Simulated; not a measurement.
# F2Sr2Se2Cu2, r2SCAN with spin-orbit coupling: a self-consistent calculation at fixed positions

Program: an electronic-structure code (development build), plane waves with its own PAW datasets. The cell matches entry 1528748 of the Crystallography Open Database, at 0.993 times its volume per atom.

## Input

Lengths are in Å, energies in eV and positions fractional. Keys for the starting density, mixing and convergence are left out.

```yaml
crystal:
  lattice:
    - [4.05314, 0.0, 0.0]
    - [0.0, 4.05314, 0.0]
    - [0.0, 0.0, 8.820543]
  atoms:
    - { symbol: F, position: [0.25, 0.75, 0.5] }
    - { symbol: F, position: [0.75, 0.25, 0.5] }
    - { symbol: Sr, position: [0.25, 0.25, 0.1601] }
    - { symbol: Sr, position: [0.75, 0.75, 0.8399] }
    - { symbol: Se, position: [0.25, 0.25, 0.6708] }
    - { symbol: Se, position: [0.75, 0.75, 0.3292] }
    - { symbol: Cu, position: [0.25, 0.75, 0.0], spin: 1, spin_axis: [0.0, 0.0, 1.0] }
    - { symbol: Cu, position: [0.75, 0.25, 0.0], spin: 1, spin_axis: [0.0, 0.0, 1.0] }
kpoints:
  mp_grid: { grid: [5, 5, 2], shift: [0.0, 0.0, 0.0] }
magnetization:
  noncollinear: true
  spin_orbit: true
scf:
  occupations: { method: fermi_dirac }
hamiltonian:
  pseudopotentials: { kind: paw_fr }
  xc: r2scan
basis:
  ecutwfc: 500
```

## Result

- Free energy: -32922.1235 eV per cell, -4115.2654 eV per atom (its zero depends on the PAW datasets)
- Energy extrapolated to zero smearing: -32922.0220 eV per cell
- Valence electrons: 104
- k-points at the start of the run: 12
- Spin: spinor wavefunctions
- Total spin moment of the cell: about (0.0, 0.0, 3.0) μB

Electrons near each atom are the smooth valence density's integral over a sphere (radii in Å: F 0.96, Sr 1.40, Se 1.40, Cu 1.40). The spheres may overlap, only waves up to 11 Å⁻¹ are summed, and the values aren't ionic charges. The spin moments are the program's own, under a smooth weight round each atom that overlaps its neighbours', so an atom can show some of a neighbour's spin and they needn't add up to the total.

| Atom | Electrons | Spin moment (x, y, z), μB |
|---|---|---|
| F 1 | 6.58 | 0.00, 0.00, 0.36 |
| F 2 | 6.58 | 0.00, 0.00, 0.36 |
| Sr 3 | 8.40 | 0.00, 0.00, 0.04 |
| Sr 4 | 8.40 | 0.00, 0.00, 0.04 |
| Se 5 | 14.62 | 0.00, 0.00, 0.60 |
| Se 6 | 14.62 | 0.00, 0.00, 0.60 |
| Cu 7 | 18.74 | 0.00, 0.00, 0.08 |
| Cu 8 | 18.74 | 0.00, 0.00, 0.08 |

Long-wave Fourier components of the smooth valence density, as its integral over the cell times exp(-iG·r), in electrons:

| h k l | d, Å | Re | Im |
|---|---|---|---|
| 0 0 1 | 8.820 | 18.0 | 0.00 |
| 0 0 2 | 4.410 | 26.0 | 0.00 |
| 0 1 1 | 3.683 | 11.8 | 0.00 |
| 0 1 -1 | 3.683 | -11.8 | 0.00 |
| 1 0 1 | 3.683 | 11.8 | 0.00 |
| 1 0 -1 | 3.683 | -11.8 | 0.00 |
| 0 1 2 | 2.984 | -26.3 | 0.00 |
| 0 1 -2 | 2.984 | 26.3 | 0.00 |
| 1 0 2 | 2.984 | -26.3 | 0.00 |
| 1 0 -2 | 2.984 | 26.3 | 0.00 |
| 0 0 3 | 2.940 | 30.4 | 0.00 |
| 1 1 0 | 2.866 | 9.59 | 0.00 |
| 1 -1 0 | 2.866 | -9.59 | 0.00 |
| 1 1 1 | 2.726 | 22.7 | 0.00 |

This state isn't known to be the ground state.
